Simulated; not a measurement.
# Cr2Mn2F10, PBE: a self-consistent calculation at fixed positions

Program: an electronic-structure code (development build), plane waves with its own PAW datasets. The cell is disordered. It was generated, and needn't be a real material.

## Input

Lengths are in Å, energies in eV and positions fractional. Keys for the starting density, mixing and convergence are left out.

```yaml
crystal:
  lattice:
    - [5.072346, 0.18111, 0.040977]
    - [0.358297, 6.62619, -1.464039]
    - [0.416498, -0.034373, 6.301794]
  atoms:
    - { symbol: Cr, position: [0.378142, 0.550052, 0.86556] }
    - { symbol: Cr, position: [0.343453, 0.100828, 0.966039] }
    - { symbol: Mn, position: [0.785743, 0.821129, 0.149414] }
    - { symbol: Mn, position: [0.268156, 0.713973, 0.427899] }
    - { symbol: F, position: [0.499766, 0.062031, 0.489843] }
    - { symbol: F, position: [0.712156, 0.312352, 0.552697] }
    - { symbol: F, position: [0.917229, 0.432587, 0.978044] }
    - { symbol: F, position: [0.911673, 0.538809, 0.695497] }
    - { symbol: F, position: [0.826439, 0.176385, 0.055094] }
    - { symbol: F, position: [0.963381, 0.002982, 0.716594] }
    - { symbol: F, position: [0.356795, 0.32884, 0.437809] }
    - { symbol: F, position: [0.017785, 0.245815, 0.322053] }
    - { symbol: F, position: [0.655042, 0.848397, 0.652257] }
    - { symbol: F, position: [0.077926, 0.252482, 0.636008] }
kpoints:
  mp_grid: { grid: [4, 3, 3], shift: [0.5, 0.0, 0.0] }
magnetization:
  spin_polarized: false
scf:
  occupations: { method: fermi_dirac }
  lower_state_search: "off"
hamiltonian:
  pseudopotentials: { kind: paw }
  xc: pbe
basis:
  ecutwfc: 420
```

## Result

- Free energy: -22596.7669 eV per cell, -1614.0548 eV per atom (its zero depends on the PAW datasets)
- Energy extrapolated to zero smearing: -22596.0457 eV per cell
- Valence electrons: 128
- k-points at the start of the run: 18
- Spin: not polarised

Electrons near each atom are the smooth valence density's integral over a sphere (radii in Å: Cr 1.40, Mn 1.40, F 0.96). The spheres may overlap, only waves up to 11 Å⁻¹ are summed, and the values aren't ionic charges.

| Atom | Electrons |
|---|---|
| Cr 1 | 12.37 |
| Cr 2 | 12.31 |
| Mn 3 | 13.53 |
| Mn 4 | 13.49 |
| F 5 | 6.50 |
| F 6 | 6.44 |
| F 7 | 6.52 |
| F 8 | 6.50 |
| F 9 | 6.51 |
| F 10 | 6.49 |
| F 11 | 6.47 |
| F 12 | 6.46 |
| F 13 | 6.51 |
| F 14 | 6.45 |

Long-wave Fourier components of the smooth valence density, as its integral over the cell times exp(-iG·r), in electrons:

| h k l | d, Å | Re | Im |
|---|---|---|---|
| 0 1 0 | 6.598 | 2.49 | -7.77 |
| 0 0 1 | 6.138 | -4.81 | 10.2 |
| 0 1 -1 | 5.101 | -2.66 | 8.06 |
| 1 0 0 | 5.034 | 3.32 | -1.31 |
| 1 1 0 | 4.221 | -6.91 | -0.33 |
| 1 0 1 | 4.087 | 5.78 | 7.59 |
| 0 1 1 | 4.062 | 6.31 | -7.07 |
| 1 -1 0 | 3.814 | -1.08 | 16.7 |
| 1 0 -1 | 3.723 | 1.38 | 9.01 |
| 1 1 -1 | 3.587 | -13.7 | -3.92 |
| 1 -1 1 | 3.580 | 12.7 | -2.20 |
| 1 1 1 | 3.378 | -2.41 | -1.01 |
| 0 2 0 | 3.299 | -10.9 | -4.51 |
| 0 2 -1 | 3.223 | 12.9 | -36.5 |

This state isn't known to be the ground state.
